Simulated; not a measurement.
# ZnAgF7Nb, PBE: a self-consistent calculation at fixed positions

Program: an electronic-structure code (development build), plane waves with its own PAW datasets. The cell is a stack of two films. It was generated, and needn't be a real material.

## Input

Lengths are in Å, energies in eV and positions fractional. Keys for the starting density, mixing and convergence are left out.

```yaml
crystal:
  lattice:
    - [4.085615, 0.003944, 0.060039]
    - [0.003944, 4.057024, 0.056637]
    - [0.131076, 0.123648, 8.538778]
  atoms:
    - { symbol: Zn, position: [0.489782, 0.554474, 0.116193] }
    - { symbol: Ag, position: [0.011092, 0.063625, 0.319945] }
    - { symbol: F, position: [0.50729, 0.575197, 0.323693] }
    - { symbol: F, position: [0.965142, 0.551866, 0.110101] }
    - { symbol: F, position: [0.466617, 0.061137, 0.10455] }
    - { symbol: Nb, position: [0.083217, 0.9952, 0.844544] }
    - { symbol: F, position: [0.604903, 0.040265, 0.851547] }
    - { symbol: F, position: [0.1289, 0.530088, 0.845842] }
    - { symbol: F, position: [0.087895, 0.017436, 0.634367] }
    - { symbol: F, position: [0.594312, 0.502243, 0.573985] }
kpoints:
  mp_grid: { grid: [5, 5, 2], shift: [0.5, 0.0, 0.0] }
magnetization:
  spin_polarized: true
scf:
  occupations: { method: fermi_dirac }
hamiltonian:
  pseudopotentials: { kind: paw }
  xc: pbe
basis:
  ecutwfc: 420
```

## Result

- Free energy: -21118.1632 eV per cell, -2111.8163 eV per atom (its zero depends on the PAW datasets)
- Energy extrapolated to zero smearing: -21118.0872 eV per cell
- Valence electrons: 93
- k-points at the start of the run: 26
- Spin: collinear
- Total spin moment of the cell: about 1.0 μB

Electrons near each atom are the smooth valence density's integral over a sphere (radii in Å: Zn 1.40, Ag 1.40, F 0.96, Nb 1.40). The spheres may overlap, only waves up to 11 Å⁻¹ are summed, and the values aren't ionic charges. The spin moments are the program's own, from other spheres that don't overlap.

| Atom | Electrons | Spin moment, μB |
|---|---|---|
| Zn 1 | 11.94 | 0.00 |
| Ag 2 | 17.66 | 0.00 |
| F 3 | 6.70 | -0.02 |
| F 4 | 6.71 | 0.00 |
| F 5 | 6.71 | 0.00 |
| Nb 6 | 11.88 | 0.50 |
| F 7 | 6.77 | 0.01 |
| F 8 | 6.78 | 0.02 |
| F 9 | 6.71 | 0.03 |
| F 10 | 6.53 | -0.27 |

Long-wave Fourier components of the smooth valence density, as its integral over the cell times exp(-iG·r), in electrons:

| h k l | d, Å | Re | Im |
|---|---|---|---|
| 0 0 1 | 8.533 | 11.9 | -9.48 |
| 0 0 2 | 4.267 | -14.0 | 3.47 |
| 1 0 0 | 4.084 | 5.96 | -5.96 |
| 0 1 0 | 4.056 | 7.34 | -0.81 |
| 1 0 1 | 3.728 | -2.02 | 1.66 |
| 0 1 1 | 3.704 | -3.66 | 10.4 |
| 1 0 -1 | 3.642 | -9.43 | -8.78 |
| 0 1 -1 | 3.623 | -3.32 | -3.56 |
| 1 0 2 | 2.996 | -8.37 | 21.6 |
| 0 1 2 | 2.982 | -7.17 | 20.2 |
| 1 0 -2 | 2.907 | -14.5 | -13.0 |
| 0 1 -2 | 2.899 | -14.7 | -16.2 |
| 1 1 0 | 2.880 | 20.9 | -9.55 |
| 1 -1 0 | 2.876 | 20.4 | 0.33 |

This state isn't known to be the ground state.
